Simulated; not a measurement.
# In4Sr2As4, revPBE: a self-consistent calculation at fixed positions

Program: an electronic-structure code (development build), plane waves with its own PAW datasets. The cell is disordered. It was generated, and needn't be a real material.

## Input

Lengths are in Å, energies in eV and positions fractional. Keys for the starting density, mixing and convergence are left out.

```yaml
crystal:
  lattice:
    - [6.206839, -0.002151, 1.053344]
    - [-0.60573, 6.562897, 0.532594]
    - [-0.784174, 0.953623, 7.543179]
  atoms:
    - { symbol: In, position: [0.867584, 0.063678, 0.544584] }
    - { symbol: In, position: [0.24413, 0.915253, 0.767949] }
    - { symbol: In, position: [0.440406, 0.628233, 0.074453] }
    - { symbol: In, position: [0.128715, 0.358521, 0.787211] }
    - { symbol: Sr, position: [0.616585, 0.176666, 0.974954] }
    - { symbol: Sr, position: [0.591834, 0.504043, 0.503558] }
    - { symbol: As, position: [0.826691, 0.669781, 0.827635] }
    - { symbol: As, position: [0.991568, 0.478586, 0.205457] }
    - { symbol: As, position: [0.445168, 0.016315, 0.400346] }
    - { symbol: As, position: [0.095489, 0.706102, 0.475299] }
kpoints:
  mp_grid: { grid: [3, 3, 3], shift: [0.5, 0.5, 0.5] }
magnetization:
  spin_polarized: false
scf:
  occupations: { method: fermi_dirac }
  lower_state_search: "off"
hamiltonian:
  pseudopotentials: { kind: paw }
  xc: revpbe
basis:
  ecutwfc: 420
```

## Result

- Free energy: -48956.1830 eV per cell, -4895.6183 eV per atom (its zero depends on the PAW datasets)
- Energy extrapolated to zero smearing: -48956.0942 eV per cell
- Valence electrons: 132
- k-points at the start of the run: 14
- Spin: not polarised

Electrons near each atom are the smooth valence density's integral over a sphere (radii in Å: In 1.40, Sr 1.40, As 1.40). The spheres may overlap, only waves up to 11 Å⁻¹ are summed, and the values aren't ionic charges.

| Atom | Electrons |
|---|---|
| In 1 | 11.34 |
| In 2 | 11.40 |
| In 3 | 11.37 |
| In 4 | 11.39 |
| Sr 5 | 7.99 |
| Sr 6 | 8.00 |
| As 7 | 13.87 |
| As 8 | 13.71 |
| As 9 | 13.83 |
| As 10 | 13.82 |

Long-wave Fourier components of the smooth valence density, as the integral over the cell of the density times exp(-iG·r), in electrons:

| h k l | d, Å | Re | Im |
|---|---|---|---|
| 0 0 1 | 7.443 | -11.5 | 11.0 |
| 0 1 0 | 6.433 | -9.50 | 15.5 |
| 1 0 0 | 6.255 | 10.9 | -5.03 |
| 0 1 1 | 5.498 | -21.9 | 5.27 |
| 1 0 1 | 4.996 | -7.26 | 14.2 |
| 1 -1 0 | 4.709 | -23.3 | -8.95 |
| 1 0 -1 | 4.605 | -6.74 | -7.49 |
| 0 1 -1 | 4.413 | -16.2 | -11.2 |
| 1 1 0 | 4.290 | -12.0 | -0.52 |
| 1 -1 -1 | 4.168 | 0.00 | -11.4 |
| 1 1 1 | 4.092 | -5.66 | -6.85 |
| 1 -1 1 | 3.814 | 12.8 | 27.8 |
| 0 0 2 | 3.722 | 5.53 | 13.4 |
| 0 1 2 | 3.579 | 6.35 | 15.6 |

This state isn't known to be the ground state.
